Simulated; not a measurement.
# Sr2Pt2Cl2, PBE: a self-consistent calculation at fixed positions

Program: an electronic-structure code (development build), plane waves with its own PAW datasets. The cell is a known structure type with other elements put in, at an estimated volume. It was generated, and needn't be a real material.

## Input

Lengths are in Å, energies in eV and positions fractional. Keys for the starting density, mixing and convergence are left out.

```yaml
crystal:
  lattice:
    - [2.315392, 4.010375, 0.0]
    - [-2.315392, 4.010375, 0.0]
    - [0.0, 0.0, 8.379836]
  atoms:
    - { symbol: Sr, position: [0.3333, 0.3334, 0.25] }
    - { symbol: Sr, position: [0.6666, 0.6667, 0.75] }
    - { symbol: Pt, position: [0.0, 0.0, 0.0] }
    - { symbol: Pt, position: [0.0, 0.0, 0.5] }
    - { symbol: Cl, position: [0.3333, 0.3334, 0.75] }
    - { symbol: Cl, position: [0.6666, 0.6667, 0.25] }
kpoints:
  mp_grid: { grid: [5, 5, 2], shift: [0.0, 0.0, 0.0] }
magnetization:
  spin_polarized: false
scf:
  occupations: { method: fermi_dirac }
  lower_state_search: "off"
hamiltonian:
  pseudopotentials: { kind: paw }
  xc: pbe
basis:
  ecutwfc: 420
```

## Result

- Free energy: -34296.4079 eV per cell, -5716.0680 eV per atom (its zero depends on the PAW datasets)
- Energy extrapolated to zero smearing: -34296.2432 eV per cell
- Valence electrons: 70
- k-points at the start of the run: 18
- Spin: not polarised

Electrons near each atom are the smooth valence density's integral over a sphere (radii in Å: Sr 1.40, Pt 1.40, Cl 1.28). The spheres may overlap, only waves up to 11 Å⁻¹ are summed, and the values aren't ionic charges.

| Atom | Electrons |
|---|---|
| Sr 1 | 8.11 |
| Sr 2 | 8.11 |
| Pt 3 | 16.74 |
| Pt 4 | 16.74 |
| Cl 5 | 6.27 |
| Cl 6 | 6.27 |

Long-wave Fourier components of the smooth valence density, as its integral over the cell times exp(-iG·r), in electrons:

| h k l | d, Å | Re | Im |
|---|---|---|---|
| 0 0 2 | 4.190 | 5.02 | 0.00 |
| 0 1 0 | 4.010 | 16.1 | 0.00 |
| 1 0 0 | 4.010 | 16.1 | 0.00 |
| 1 1 0 | 4.010 | 16.1 | 0.00 |
| 0 1 1 | 3.618 | -2.12 | 0.00 |
| 0 1 -1 | 3.618 | 2.12 | 0.00 |
| 1 0 1 | 3.618 | -2.12 | 0.00 |
| 1 0 -1 | 3.618 | 2.12 | 0.00 |
| 1 1 1 | 3.618 | 2.12 | 0.00 |
| 1 1 -1 | 3.618 | -2.12 | 0.00 |
| 0 1 2 | 2.897 | 28.9 | 0.00 |
| 0 1 -2 | 2.897 | 28.9 | 0.00 |
| 1 0 2 | 2.897 | 28.9 | 0.00 |
| 1 0 -2 | 2.897 | 28.9 | 0.00 |

This state isn't known to be the ground state.
